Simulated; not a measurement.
# Ba4Pb2C4, PBE: a self-consistent calculation at fixed positions

Program: an electronic-structure code (development build), plane waves with its own PAW datasets. The cell is a known structure type with other elements put in, at an estimated volume. It was generated, and needn't be a real material.

## Input

Lengths are in Å, energies in eV and positions fractional. Keys for the starting density, mixing and convergence are left out.

```yaml
crystal:
  lattice:
    - [3.732212, 0.0, 0.0]
    - [1.866106, -6.070402, 0.0]
    - [0.0, 0.0, -9.152681]
  atoms:
    - { symbol: Ba, position: [0.142, 0.716, 0.931], spin: 0.1 }
    - { symbol: Ba, position: [0.858, 0.284, 0.431], spin: 0.1 }
    - { symbol: Ba, position: [0.858, 0.284, 0.069], spin: 0.1 }
    - { symbol: Ba, position: [0.142, 0.716, 0.569], spin: 0.1 }
    - { symbol: Pb, position: [0.406, 0.188, 0.75], spin: 0.1 }
    - { symbol: Pb, position: [0.594, 0.812, 0.25], spin: 0.1 }
    - { symbol: C, position: [0.755, 0.49, 0.75], spin: 0.1 }
    - { symbol: C, position: [0.245, 0.51, 0.25], spin: 0.1 }
    - { symbol: C, position: [0.5, 0.0, 0.0], spin: 0.1 }
    - { symbol: C, position: [0.5, 0.0, 0.5], spin: 0.1 }
kpoints:
  mp_grid: { grid: [5, 3, 2], shift: [0.5, 0.0, 0.5] }
magnetization:
  spin_polarized: true
scf:
  occupations: { method: fermi_dirac, width: 0.0416 }
hamiltonian:
  pseudopotentials: { kind: paw }
  xc: pbe
basis:
  ecutwfc: 420
total_charge: 1.0
```

## Result

- Free energy: -48615.6822 eV per cell, -4861.5682 eV per atom (its zero depends on the PAW datasets)
- Energy extrapolated to zero smearing: -48615.6626 eV per cell
- Valence electrons: 83
- k-points at the start of the run: 8
- Spin: collinear
- Total spin moment of the cell: about 1.6 μB

Electrons near each atom are the smooth valence density's integral over a sphere (radii in Å: Ba 1.40, Pb 1.40, C 1.06). The spheres may overlap, only waves up to 11 Å⁻¹ are summed, and the values aren't ionic charges. The spin moments are the program's own, from other spheres that don't overlap.

| Atom | Electrons | Spin moment, μB |
|---|---|---|
| Ba 1 | 7.52 | 0.04 |
| Ba 2 | 7.52 | 0.04 |
| Ba 3 | 7.52 | 0.04 |
| Ba 4 | 7.52 | 0.04 |
| Pb 5 | 12.02 | 0.00 |
| Pb 6 | 12.02 | 0.00 |
| C 7 | 3.36 | 0.20 |
| C 8 | 3.36 | 0.20 |
| C 9 | 3.50 | 0.35 |
| C 10 | 3.50 | 0.35 |

Long-wave Fourier components of the smooth valence density, as its integral over the cell times exp(-iG·r), in electrons:

| h k l | d, Å | Re | Im |
|---|---|---|---|
| 0 1 0 | 6.070 | 2.60 | 0.00 |
| 0 1 1 | 5.059 | 9.78 | 0.00 |
| 0 1 -1 | 5.059 | -9.78 | 0.00 |
| 0 0 2 | 4.576 | -4.98 | 0.00 |
| 0 1 2 | 3.654 | 2.36 | 0.00 |
| 0 1 -2 | 3.654 | 2.36 | 0.00 |
| 1 0 0 | 3.567 | -8.73 | 0.00 |
| 1 1 0 | 3.567 | -8.72 | 0.00 |
| 1 0 1 | 3.324 | 9.17 | 0.00 |
| 1 0 -1 | 3.324 | -9.17 | 0.00 |
| 1 1 1 | 3.324 | -9.17 | 0.00 |
| 1 1 -1 | 3.324 | 9.17 | 0.00 |
| 0 2 0 | 3.035 | -13.8 | 0.00 |
| 0 2 1 | 2.881 | 11.8 | 0.00 |

This state isn't known to be the ground state.
